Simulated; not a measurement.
# O3PbTi, PBE with spin-orbit coupling: a self-consistent calculation at fixed positions

Program: an electronic-structure code (development build), plane waves with its own PAW datasets. The cell is strained, with displaced atoms. It was generated, and needn't be a real material.

## Input

Lengths are in Å, energies in eV and positions fractional. Keys for the starting density, mixing and convergence are left out.

```yaml
crystal:
  lattice:
    - [3.96368056, -0.01874573, -0.0137849]
    - [-0.01874573, 3.98618618, -0.02361739]
    - [-0.01460023, -0.02501426, 4.20689064]
  atoms:
    - { symbol: O, position: [0.500911, 0.96719741, 0.60594332] }
    - { symbol: O, position: [0.99417839, 0.48215766, 0.61582966] }
    - { symbol: O, position: [0.51869184, 0.5011678, 0.15877608] }
    - { symbol: Pb, position: [0.98081321, 0.98884117, 0.01657514] }
    - { symbol: Ti, position: [0.51547923, 0.53250608, 0.51655706] }
kpoints:
  mp_grid: { grid: [5, 5, 4], shift: [0.5, 0.0, 0.5] }
magnetization:
  noncollinear: true
  spin_orbit: true
scf:
  occupations: { method: gaussian, width: 0.171 }
hamiltonian:
  pseudopotentials: { kind: paw_fr }
  xc: pbe
basis:
  ecutwfc: 420
```

## Result

- Free energy: -16149.3867 eV per cell, -3229.8773 eV per atom (its zero depends on the PAW datasets)
- Energy extrapolated to zero smearing: -16149.3867 eV per cell
- Valence electrons: 44
- k-points at the start of the run: 50
- Spin: spinor wavefunctions, with every site's spin moment under 0.01 μB

Electrons near each atom are the smooth valence density's integral over a sphere (radii in Å: O 0.95, Pb 1.40, Ti 1.40). The spheres may overlap, only waves up to 11 Å⁻¹ are summed, and the values aren't ionic charges.

| Atom | Electrons |
|---|---|
| O 1 | 5.72 |
| O 2 | 5.66 |
| O 3 | 5.98 |
| Pb 4 | 11.79 |
| Ti 5 | 13.32 |

Long-wave Fourier components of the smooth valence density, as the integral over the cell of the density times exp(-iG·r), in electrons:

| h k l | d, Å | Re | Im |
|---|---|---|---|
| 0 0 1 | 4.207 | -4.48 | 2.26 |
| 0 1 0 | 3.986 | -4.33 | 2.96 |
| 1 0 0 | 3.963 | -4.37 | 2.79 |
| 0 1 -1 | 2.911 | 11.9 | -3.24 |
| 1 0 -1 | 2.895 | 11.6 | -2.11 |
| 0 1 1 | 2.876 | 11.1 | 0.71 |
| 1 0 1 | 2.875 | 12.1 | 2.69 |
| 1 -1 0 | 2.824 | 9.58 | 1.87 |
| 1 1 0 | 2.797 | 9.13 | -2.82 |
| 1 -1 1 | 2.348 | 6.23 | -9.20 |
| 1 1 -1 | 2.344 | 6.64 | 11.3 |
| 1 -1 -1 | 2.341 | 8.32 | 6.38 |
| 1 1 1 | 2.315 | 8.00 | -4.20 |
| 0 0 2 | 2.103 | 9.32 | -11.4 |

This state isn't known to be the ground state.
